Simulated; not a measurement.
# Ba2S6Ta2Se, PBE: a self-consistent calculation at fixed positions

Program: an electronic-structure code (development build), plane waves with its own PAW datasets. The cell is a crystal's, with a point defect. It was generated, and needn't be a real material.

## Input

Lengths are in Å, energies in eV and positions fractional. Keys for the starting density, mixing and convergence are left out.

```yaml
crystal:
  lattice:
    - [7.046292, 0.129709, 0.343765]
    - [-3.410815, 6.155309, 0.030461]
    - [0.288429, 0.196037, 5.993052]
  atoms:
    - { symbol: Ba, position: [0.329167, 0.679148, 0.748827] }
    - { symbol: Ba, position: [0.670554, 0.331754, 0.255887] }
    - { symbol: S, position: [0.171399, 0.33959, 0.243506] }
    - { symbol: S, position: [0.827073, 0.16574, 0.7473] }
    - { symbol: S, position: [0.663777, 0.833517, 0.257841] }
    - { symbol: S, position: [0.822258, 0.661185, 0.760435] }
    - { symbol: S, position: [0.174749, 0.83366, 0.266141] }
    - { symbol: S, position: [0.338715, 0.172427, 0.752745] }
    - { symbol: Ta, position: [0.002518, 0.003129, 0.001612] }
    - { symbol: Ta, position: [0.998869, 0.998888, 0.483383] }
    - { symbol: Se, position: [0.394601, 0.600005, 0.281353] }
kpoints:
  mp_grid: { grid: [3, 3, 3], shift: [0.5, 0.0, 0.0] }
magnetization:
  spin_polarized: false
scf:
  occupations: { method: fermi_dirac }
  lower_state_search: "off"
hamiltonian:
  pseudopotentials: { kind: paw }
  xc: pbe
basis:
  ecutwfc: 420
```

## Result

- Free energy: -42650.5974 eV per cell, -3877.3270 eV per atom (its zero depends on the PAW datasets)
- Energy extrapolated to zero smearing: -42650.5263 eV per cell
- Valence electrons: 98
- k-points at the start of the run: 14
- Spin: not polarised

Electrons near each atom are the smooth valence density's integral over a sphere (radii in Å: Ba 1.40, S 1.32, Ta 1.40, Se 1.40). The spheres may overlap, only waves up to 11 Å⁻¹ are summed, and the values aren't ionic charges.

| Atom | Electrons |
|---|---|
| Ba 1 | 7.34 |
| Ba 2 | 7.29 |
| S 3 | 6.22 |
| S 4 | 5.35 |
| S 5 | 6.16 |
| S 6 | 5.31 |
| S 7 | 5.44 |
| S 8 | 5.34 |
| Ta 9 | 11.13 |
| Ta 10 | 11.19 |
| Se 11 | 16.62 |

Long-wave Fourier components of the smooth valence density, as its integral over the cell times exp(-iG·r), in electrons:

| h k l | d, Å | Re | Im |
|---|---|---|---|
| 0 1 0 | 6.208 | 7.77 | 8.50 |
| 1 0 0 | 6.195 | 7.18 | -8.83 |
| 1 -1 0 | 6.029 | 21.8 | 13.6 |
| 0 0 1 | 5.963 | -3.29 | -14.9 |
| 1 0 1 | 4.567 | -3.33 | 10.4 |
| 0 1 1 | 4.442 | 6.64 | 7.46 |
| 1 -1 1 | 4.352 | 10.2 | -6.96 |
| 0 1 -1 | 4.172 | -3.29 | -11.3 |
| 1 -1 -1 | 4.135 | -10.4 | 2.23 |
| 1 0 -1 | 4.069 | 7.87 | -7.20 |
| 1 1 0 | 3.616 | 30.1 | -0.04 |
| 1 -2 0 | 3.516 | 21.3 | -10.3 |
| 2 -1 0 | 3.509 | 21.7 | -10.4 |
| 1 1 1 | 3.244 | -2.49 | -12.6 |

This state isn't known to be the ground state.
